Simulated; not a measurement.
# Na5HO6, r2SCAN: a self-consistent calculation at fixed positions

Program: an electronic-structure code (development build), plane waves with its own PAW datasets. The cell is a known structure type with other elements put in, at an estimated volume. It was generated, and needn't be a real material.

## Input

Lengths are in Å, energies in eV and positions fractional. Keys for the starting density, mixing and convergence are left out.

```yaml
crystal:
  lattice:
    - [2.779171, 4.266409, 0.0]
    - [2.779171, -4.266409, 0.0]
    - [1.964706, 0.0, -5.115558]
  atoms:
    - { symbol: Na, position: [0.6667, 0.3333, 0.0] }
    - { symbol: Na, position: [0.3333, 0.6667, 0.0] }
    - { symbol: Na, position: [0.8263, 0.1737, 0.5] }
    - { symbol: Na, position: [0.1737, 0.8263, 0.5] }
    - { symbol: Na, position: [0.5, 0.5, 0.5] }
    - { symbol: H, position: [0.0, 0.0, 0.0] }
    - { symbol: O, position: [0.6552, 0.9306, 0.2129] }
    - { symbol: O, position: [0.0694, 0.3448, 0.7871] }
    - { symbol: O, position: [0.3448, 0.0694, 0.7871] }
    - { symbol: O, position: [0.9306, 0.6552, 0.2129] }
    - { symbol: O, position: [0.7974, 0.7974, 0.7994] }
    - { symbol: O, position: [0.2026, 0.2026, 0.2006] }
kpoints:
  mp_grid: { grid: [4, 4, 4], shift: [0.0, 0.0, 0.0] }
magnetization:
  spin_polarized: false
scf:
  occupations: { method: fermi_dirac, width: 0.0213 }
  lower_state_search: "off"
hamiltonian:
  pseudopotentials: { kind: paw }
  xc: r2scan
basis:
  ecutwfc: 500
```

## Result

- Free energy: -10856.2115 eV per cell, -904.6843 eV per atom (its zero depends on the PAW datasets)
- Energy extrapolated to zero smearing: -10856.1898 eV per cell
- Valence electrons: 82
- k-points at the start of the run: 24
- Spin: not polarised

Electrons near each atom are the smooth valence density's integral over a sphere (radii in Å: Na 1.40, H 0.66, O 0.95). The spheres may overlap, only waves up to 11 Å⁻¹ are summed, and the values aren't ionic charges.

| Atom | Electrons |
|---|---|
| Na 1 | 8.88 |
| Na 2 | 8.88 |
| Na 3 | 8.67 |
| Na 4 | 8.67 |
| Na 5 | 8.77 |
| H 6 | 0.35 |
| O 7 | 5.43 |
| O 8 | 5.43 |
| O 9 | 5.43 |
| O 10 | 5.43 |
| O 11 | 5.43 |
| O 12 | 5.43 |

Long-wave Fourier components of the smooth valence density, as its integral over the cell times exp(-iG·r), in electrons:

| h k l | d, Å | Re | Im |
|---|---|---|---|
| 0 0 1 | 5.116 | 1.36 | 0.00 |
| 0 1 0 | 4.433 | -0.76 | 0.00 |
| 1 0 0 | 4.433 | -0.76 | 0.00 |
| 1 -1 0 | 4.266 | -0.86 | 0.00 |
| 0 1 1 | 4.014 | -1.40 | 0.00 |
| 1 0 1 | 4.014 | -1.40 | 0.00 |
| 1 -1 1 | 3.276 | -3.33 | 0.00 |
| 1 -1 -1 | 3.276 | -3.33 | 0.00 |
| 0 1 -1 | 2.935 | -6.91 | 0.00 |
| 1 0 -1 | 2.935 | -6.91 | 0.00 |
| 1 1 1 | 2.745 | -7.70 | 0.00 |
| 1 1 0 | 2.594 | 11.6 | 0.00 |
| 0 1 2 | 2.585 | -10.8 | 0.00 |
| 1 0 2 | 2.585 | -10.8 | 0.00 |

This state isn't known to be the ground state.
